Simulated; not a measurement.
# Ir4Dy4Si4B, PBE: a self-consistent calculation at fixed positions

Program: an electronic-structure code (development build), plane waves with its own PAW datasets. The cell is a crystal's, with a point defect. It was generated, and needn't be a real material.

## Input

Lengths are in Å, energies in eV and positions fractional. Keys for the starting density, mixing and convergence are left out.

```yaml
crystal:
  lattice:
    - [6.803711, -0.000982, 0.000892]
    - [-0.000604, 4.18599, -0.000414]
    - [0.000973, -0.000735, 7.430444]
  atoms:
    - { symbol: Ir, position: [0.183193, 0.232479, 0.052326] }
    - { symbol: Ir, position: [0.337293, 0.799767, 0.564555] }
    - { symbol: Ir, position: [0.648765, 0.215774, 0.437638] }
    - { symbol: Ir, position: [0.832191, 0.75683, 0.930756] }
    - { symbol: Dy, position: [0.034368, 0.24871, 0.678567] }
    - { symbol: Dy, position: [0.466556, 0.774006, 0.223614] }
    - { symbol: Dy, position: [0.508628, 0.259323, 0.826504] }
    - { symbol: Dy, position: [0.997624, 0.773055, 0.320325] }
    - { symbol: Si, position: [0.266939, 0.270567, 0.36241] }
    - { symbol: Si, position: [0.269737, 0.735745, 0.876396] }
    - { symbol: Si, position: [0.749022, 0.21904, 0.110367] }
    - { symbol: Si, position: [0.756255, 0.731711, 0.630067] }
    - { symbol: B, position: [0.44307, 0.229775, 0.100414] }
kpoints:
  mp_grid: { grid: [3, 4, 3], shift: [0.0, 0.5, 0.0] }
magnetization:
  spin_polarized: false
scf:
  occupations: { method: fermi_dirac, width: 0.0135 }
  lower_state_search: "off"
hamiltonian:
  pseudopotentials: { kind: paw }
  xc: pbe
basis:
  ecutwfc: 420
```

## Result

- Free energy: -92851.3850 eV per cell, -7142.4142 eV per atom (its zero depends on the PAW datasets)
- Energy extrapolated to zero smearing: -92851.3403 eV per cell
- Valence electrons: 167
- k-points at the start of the run: 18
- Spin: not polarised

Electrons near each atom are the smooth valence density's integral over a sphere (radii in Å: Ir 1.40, Dy 1.40, Si 1.40, B 1.15). The spheres may overlap, only waves up to 11 Å⁻¹ are summed, and the values aren't ionic charges.

| Atom | Electrons |
|---|---|
| Ir 1 | 16.51 |
| Ir 2 | 16.14 |
| Ir 3 | 16.02 |
| Ir 4 | 16.05 |
| Dy 5 | 18.08 |
| Dy 6 | 18.53 |
| Dy 7 | 18.41 |
| Dy 8 | 18.07 |
| Si 9 | 3.93 |
| Si 10 | 3.74 |
| Si 11 | 3.76 |
| Si 12 | 3.67 |
| B 13 | 3.87 |

Long-wave Fourier components of the smooth valence density, as its integral over the cell times exp(-iG·r), in electrons:

| h k l | d, Å | Re | Im |
|---|---|---|---|
| 0 0 1 | 7.430 | -1.48 | -1.59 |
| 1 0 0 | 6.804 | -6.39 | -8.61 |
| 1 0 1 | 5.019 | -2.43 | 3.89 |
| 1 0 -1 | 5.017 | 1.37 | -3.39 |
| 0 1 0 | 4.186 | 12.4 | -2.52 |
| 0 0 2 | 3.715 | -6.05 | 6.99 |
| 0 1 -1 | 3.647 | -33.5 | -0.93 |
| 0 1 1 | 3.647 | 24.8 | -10.7 |
| 1 -1 0 | 3.566 | 0.37 | -6.20 |
| 1 1 0 | 3.565 | -4.11 | 2.48 |
| 2 0 0 | 3.402 | 26.4 | 1.24 |
| 1 0 2 | 3.261 | -23.7 | -2.41 |
| 1 0 -2 | 3.260 | 26.5 | 6.77 |
| 1 -1 1 | 3.215 | 30.7 | 1.03 |

This state isn't known to be the ground state.
